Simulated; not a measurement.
# V4O6, r2SCAN +U: a self-consistent calculation at fixed positions

Program: an electronic-structure code (development build), plane waves with its own PAW datasets. The cell is strained, with displaced atoms. It was generated, and needn't be a real material.

## Input

Lengths are in Å, energies in eV and positions fractional. Keys for the starting density, mixing and convergence are left out.

```yaml
crystal:
  lattice:
    - [5.63383782, 0.02930679, 0.02616745]
    - [3.34944613, 4.53772133, 0.06885257]
    - [3.35418394, 1.74485336, 4.23471749]
  atoms:
    - { symbol: V, position: [0.101196, 0.10084176, 0.101003], spin: 2.0 }
    - { symbol: V, position: [0.39936807, 0.40327951, 0.3983754], spin: 2.0 }
    - { symbol: V, position: [0.90179711, 0.89630882, 0.90155314], spin: 2.0 }
    - { symbol: V, position: [0.59886049, 0.60036471, 0.60455626], spin: 2.0 }
    - { symbol: O, position: [0.7023002, 0.79588207, 0.25048039], spin: 0.0 }
    - { symbol: O, position: [0.2543639, 0.69986226, 0.79596355], spin: 0.0 }
    - { symbol: O, position: [0.80587524, 0.24824719, 0.69746885], spin: 0.0 }
    - { symbol: O, position: [0.30162593, 0.19916151, 0.75123678], spin: 0.0 }
    - { symbol: O, position: [0.74906535, 0.29950537, 0.20115993], spin: 0.0 }
    - { symbol: O, position: [0.20017235, 0.75074967, 0.30156803], spin: 0.0 }
kpoints:
  mp_grid: { grid: [4, 4, 4], shift: [0.5, 0.5, 0.0] }
magnetization:
  spin_polarized: true
scf:
  occupations: { method: methfessel_paxton, width: 0.1126 }
hamiltonian:
  pseudopotentials: { kind: paw }
  xc: r2scan
  hubbard:
    projectors: all-electron-ortho-atomic
    sites: [{ species: V, l: d, u_eff: 5.72 }, { species: O, l: p, u_eff: 0.0 }]
    v: [{ species: [V, O], l: [d, p], v: 1.5, r_cut: 1.775 }]
basis:
  ecutwfc: 500
```

## Result

- Free energy: -15046.9002 eV per cell, -1504.6900 eV per atom (its zero depends on the PAW datasets)
- Energy extrapolated to zero smearing: -15046.9002 eV per cell
- Valence electrons: 88
- k-points at the start of the run: 32
- Spin: collinear
- Total spin moment of the cell: about 0.0 μB

Electrons near each atom are the smooth valence density's integral over a sphere (radii in Å: V 1.40, O 0.95). The spheres may overlap, only waves up to 11 Å⁻¹ are summed, and the values aren't ionic charges. The spin moments are the program's own, from other spheres that don't overlap.

| Atom | Electrons | Spin moment, μB |
|---|---|---|
| V 1 | 17.09 | -0.94 |
| V 2 | 17.13 | -0.95 |
| V 3 | 17.05 | 0.94 |
| V 4 | 17.16 | 0.94 |
| O 5 | 6.46 | -0.11 |
| O 6 | 6.50 | -0.12 |
| O 7 | 6.47 | -0.10 |
| O 8 | 6.45 | 0.12 |
| O 9 | 6.45 | 0.11 |
| O 10 | 6.54 | 0.12 |

Long-wave Fourier components of the smooth valence density, as the integral over the cell of the density times exp(-iG·r), in electrons:

| h k l | d, Å | Re | Im |
|---|---|---|---|
| 1 1 1 | 4.839 | -0.16 | -0.04 |
| 1 0 0 | 4.203 | -0.02 | -0.27 |
| 0 0 1 | 4.198 | 0.02 | 0.06 |
| 0 1 0 | 4.163 | -0.32 | 0.35 |
| 0 1 1 | 3.784 | 20.6 | -0.08 |
| 1 0 1 | 3.729 | 20.6 | -0.12 |
| 1 1 0 | 3.727 | 20.9 | -0.32 |
| 1 1 2 | 2.808 | -33.9 | 0.46 |
| 2 1 1 | 2.787 | -33.4 | 0.63 |
| 1 2 1 | 2.785 | -33.6 | 0.14 |
| 1 0 -1 | 2.542 | 20.7 | 0.31 |
| 1 -1 0 | 2.527 | 21.0 | 0.16 |
| 0 1 -1 | 2.508 | 20.7 | -0.04 |
| 1 2 2 | 2.436 | -0.23 | -0.34 |

This state isn't known to be the ground state.
